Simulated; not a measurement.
# Gd2O2I2, a composed functional: a self-consistent calculation at fixed positions

Program: an electronic-structure code (development build), plane waves with its own PAW datasets. The cell is a known structure type with other elements put in, at an estimated volume. It was generated, and needn't be a real material.

## Input

Lengths are in Å, energies in eV and positions fractional. Keys for the starting density, mixing and convergence are left out.

```yaml
crystal:
  lattice:
    - [3.969753, 0.0, 0.0]
    - [0.0, 3.969753, 0.0]
    - [0.0, 0.0, 9.132519]
  atoms:
    - { symbol: Gd, position: [0.0, 0.5, 0.12], spin: 7.0 }
    - { symbol: Gd, position: [0.5, 0.0, 0.88], spin: -7.0 }
    - { symbol: O, position: [0.0, 0.0, 0.0] }
    - { symbol: O, position: [0.5, 0.5, 0.0] }
    - { symbol: I, position: [0.0, 0.5, 0.675] }
    - { symbol: I, position: [0.5, 0.0, 0.325] }
kpoints:
  mp_grid: { grid: [3, 3, 1], shift: [0, 0, 0] }
magnetization:
  spin_polarized: true
scf:
  occupations: { method: fermi_dirac }
hamiltonian:
  pseudopotentials: { kind: paw }
  xc:
    exchange: pbe
    correlation: pbe
    exx: [{ coeff: 0.355, omega: 0.696 }, { coeff: 0.091 }]
basis:
  ecutwfc: 420
```

## Result

The hybrid ran on the mesh above. Its free energy and density were then corrected to a 5×5×2 mesh, by adding the change that a PBE run showed between the two meshes.

- Free energy: -34854.3034 eV per cell, -5809.0506 eV per atom (its zero depends on the PAW datasets)
- Valence electrons: 82
- k-points at the start of the run: 3
- Spin: collinear
- Total spin moment of the cell: about 0.0 μB

Electrons near each atom are the smooth valence density's integral over a sphere (radii in Å: Gd 1.40, O 0.95, I 1.40). The spheres may overlap, only waves up to 11 Å⁻¹ are summed, and the values aren't ionic charges. The spin moments are the program's own, from other spheres that don't overlap.

| Atom | Electrons | Spin moment, μB |
|---|---|---|
| Gd 1 | 15.75 | 6.88 |
| Gd 2 | 15.75 | -6.88 |
| O 3 | 5.81 | 0.00 |
| O 4 | 5.81 | 0.00 |
| I 5 | 15.16 | 0.02 |
| I 6 | 15.16 | -0.02 |

Long-wave Fourier components of the smooth valence density, as its integral over the cell times exp(-iG·r), in electrons:

| h k l | d, Å | Re | Im |
|---|---|---|---|
| 0 0 1 | 9.133 | 21.5 | 0.00 |
| 0 0 2 | 4.566 | -2.99 | 0.00 |
| 0 1 1 | 3.641 | 0.00 | -4.65 |
| 0 1 -1 | 3.641 | 0.00 | 4.65 |
| 1 0 1 | 3.641 | 0.00 | 4.65 |
| 1 0 -1 | 3.641 | 0.00 | -4.65 |
| 0 0 3 | 3.044 | 16.0 | 0.00 |
| 0 1 2 | 2.996 | 0.00 | 37.1 |
| 0 1 -2 | 2.996 | 0.00 | -37.1 |
| 1 0 2 | 2.996 | 0.00 | -37.1 |
| 1 0 -2 | 2.996 | 0.00 | 37.1 |
| 1 1 0 | 2.807 | -29.8 | 0.00 |
| 1 -1 0 | 2.807 | -29.8 | 0.00 |
| 1 1 1 | 2.683 | 3.05 | 0.00 |

This state isn't known to be the ground state.
